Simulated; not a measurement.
# K2H2F4W, r2SCAN: a self-consistent calculation at fixed positions

Program: an electronic-structure code (development build), plane waves with its own PAW datasets. The cell is a crystal's, with a point defect. It was generated, and needn't be a real material.

## Input

Lengths are in Å, energies in eV and positions fractional. Keys for the starting density, mixing and convergence are left out.

```yaml
crystal:
  lattice:
    - [-3.054023, 3.049908, 3.608268]
    - [3.087829, -3.042089, 3.629905]
    - [2.99339, 2.981456, -3.601758]
  atoms:
    - { symbol: K, position: [0.000204, 0.998433, 0.000347] }
    - { symbol: K, position: [0.499134, 0.499334, 0.998555] }
    - { symbol: H, position: [0.496496, 0.998331, 0.498144] }
    - { symbol: H, position: [0.001457, 0.502806, 0.501121] }
    - { symbol: F, position: [0.6431, 0.144764, 0.783735] }
    - { symbol: F, position: [0.13849, 0.361148, 0.501247] }
    - { symbol: F, position: [0.362326, 0.858356, 0.217446] }
    - { symbol: F, position: [0.854365, 0.632704, 0.498472] }
    - { symbol: W, position: [0.285186, 0.7538, 0.564229] }
kpoints:
  mp_grid: { grid: [4, 4, 4], shift: [0.0, 0.5, 0.5] }
magnetization:
  spin_polarized: false
scf:
  occupations: { method: fermi_dirac }
  lower_state_search: "off"
hamiltonian:
  pseudopotentials: { kind: paw }
  xc: r2scan
basis:
  ecutwfc: 500
```

## Result

- Free energy: -16746.9631 eV per cell, -1860.7737 eV per atom (its zero depends on the PAW datasets)
- Energy extrapolated to zero smearing: -16746.8597 eV per cell
- Valence electrons: 62
- k-points at the start of the run: 32
- Spin: not polarised

Electrons near each atom are the smooth valence density's integral over a sphere (radii in Å: K 1.40, H 0.66, F 0.96, W 1.40). The spheres may overlap, only waves up to 11 Å⁻¹ are summed, and the values aren't ionic charges.

| Atom | Electrons |
|---|---|
| K 1 | 8.02 |
| K 2 | 8.04 |
| H 3 | 0.81 |
| H 4 | 0.85 |
| F 5 | 6.80 |
| F 6 | 6.83 |
| F 7 | 6.78 |
| F 8 | 6.79 |
| W 9 | 12.58 |

Long-wave Fourier components of the smooth valence density, as its integral over the cell times exp(-iG·r), in electrons:

| h k l | d, Å | Re | Im |
|---|---|---|---|
| 0 1 0 | 4.677 | -0.20 | 10.5 |
| 1 0 0 | 4.638 | -2.43 | -10.1 |
| 1 0 -1 | 4.634 | -2.05 | 10.1 |
| 0 1 -1 | 4.628 | 4.08 | -9.49 |
| 1 -1 0 | 4.325 | -8.34 | 1.94 |
| 0 0 1 | 4.239 | -7.20 | 3.80 |
| 1 1 -1 | 3.619 | 27.4 | -1.21 |
| 1 -1 -1 | 3.040 | 14.1 | 1.42 |
| 1 -1 1 | 3.015 | 13.2 | -4.06 |
| 0 2 -1 | 2.782 | 6.09 | 2.86 |
| 2 0 -1 | 2.769 | 7.03 | 0.22 |
| 1 1 0 | 2.764 | 7.01 | -2.15 |
| 1 1 -2 | 2.741 | 5.83 | 3.10 |
| 1 -2 0 | 2.566 | -13.5 | 5.91 |

This state isn't known to be the ground state.
